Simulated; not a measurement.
# Te6Ta3, r2SCAN: a self-consistent calculation at fixed positions

Program: an electronic-structure code (development build), plane waves with its own PAW datasets. The cell matches entry 2310358 of the Crystallography Open Database, at 0.986 times its volume per atom.

## Input

Lengths are in Å, energies in eV and positions fractional. Keys for the starting density, mixing and convergence are left out.

```yaml
crystal:
  lattice:
    - [0.0, 3.633595, 0.0]
    - [3.100489, -1.816798, 6.688154]
    - [6.508485, 0.0, -6.688154]
  atoms:
    - { symbol: Te, position: [0.9944, 0.9888, 0.6913] }
    - { symbol: Te, position: [0.0056, 0.0112, 0.3087] }
    - { symbol: Ta, position: [0.6396, 0.2792, 0.2903] }
    - { symbol: Ta, position: [0.3604, 0.7208, 0.7097] }
    - { symbol: Te, position: [0.2972, 0.5944, 0.3765] }
    - { symbol: Te, position: [0.7028, 0.4056, 0.6235] }
    - { symbol: Ta, position: [0.0, 0.0, 0.0] }
    - { symbol: Te, position: [0.6483, 0.2966, 0.0115] }
    - { symbol: Te, position: [0.3517, 0.7034, 0.9885] }
kpoints:
  mp_grid: { grid: [5, 3, 2], shift: [0.0, 0.0, 0.5] }
magnetization:
  spin_polarized: false
scf:
  occupations: { method: fermi_dirac }
  lower_state_search: "off"
hamiltonian:
  pseudopotentials: { kind: paw }
  xc: r2scan
basis:
  ecutwfc: 500
```

## Result

- Free energy: -71805.6379 eV per cell, -7978.4042 eV per atom (its zero depends on the PAW datasets)
- Energy extrapolated to zero smearing: -71805.5838 eV per cell
- Valence electrons: 135
- k-points at the start of the run: 15
- Spin: not polarised

Electrons near each atom are the smooth valence density's integral over a sphere (radii in Å: Te 1.40, Ta 1.40). The spheres may overlap, only waves up to 11 Å⁻¹ are summed, and the values aren't ionic charges.

| Atom | Electrons |
|---|---|
| Te 1 | 14.24 |
| Te 2 | 14.24 |
| Ta 3 | 11.19 |
| Ta 4 | 11.19 |
| Te 5 | 14.18 |
| Te 6 | 14.18 |
| Ta 7 | 11.15 |
| Te 8 | 14.27 |
| Te 9 | 14.27 |

Long-wave Fourier components of the smooth valence density, as its integral over the cell times exp(-iG·r), in electrons:

| h k l | d, Å | Re | Im |
|---|---|---|---|
| 0 0 1 | 8.718 | 3.61 | 0.00 |
| 0 1 0 | 6.886 | 3.68 | 0.00 |
| 0 1 -1 | 6.688 | 24.4 | 0.00 |
| 0 1 1 | 4.656 | -2.64 | 0.00 |
| 0 1 -2 | 4.475 | -6.12 | 0.00 |
| 0 0 2 | 4.359 | -0.42 | 0.00 |
| 0 2 -1 | 3.683 | -9.48 | 0.00 |
| 1 -1 0 | 3.513 | 0.17 | 0.00 |
| 1 0 0 | 3.513 | 0.17 | 0.00 |
| 0 2 0 | 3.443 | 4.54 | 0.00 |
| 1 -1 1 | 3.367 | -3.34 | 0.00 |
| 1 0 -1 | 3.367 | -3.34 | 0.00 |
| 0 2 -2 | 3.344 | -32.6 | 0.00 |
| 0 1 2 | 3.203 | -17.5 | 0.00 |

This state isn't known to be the ground state.
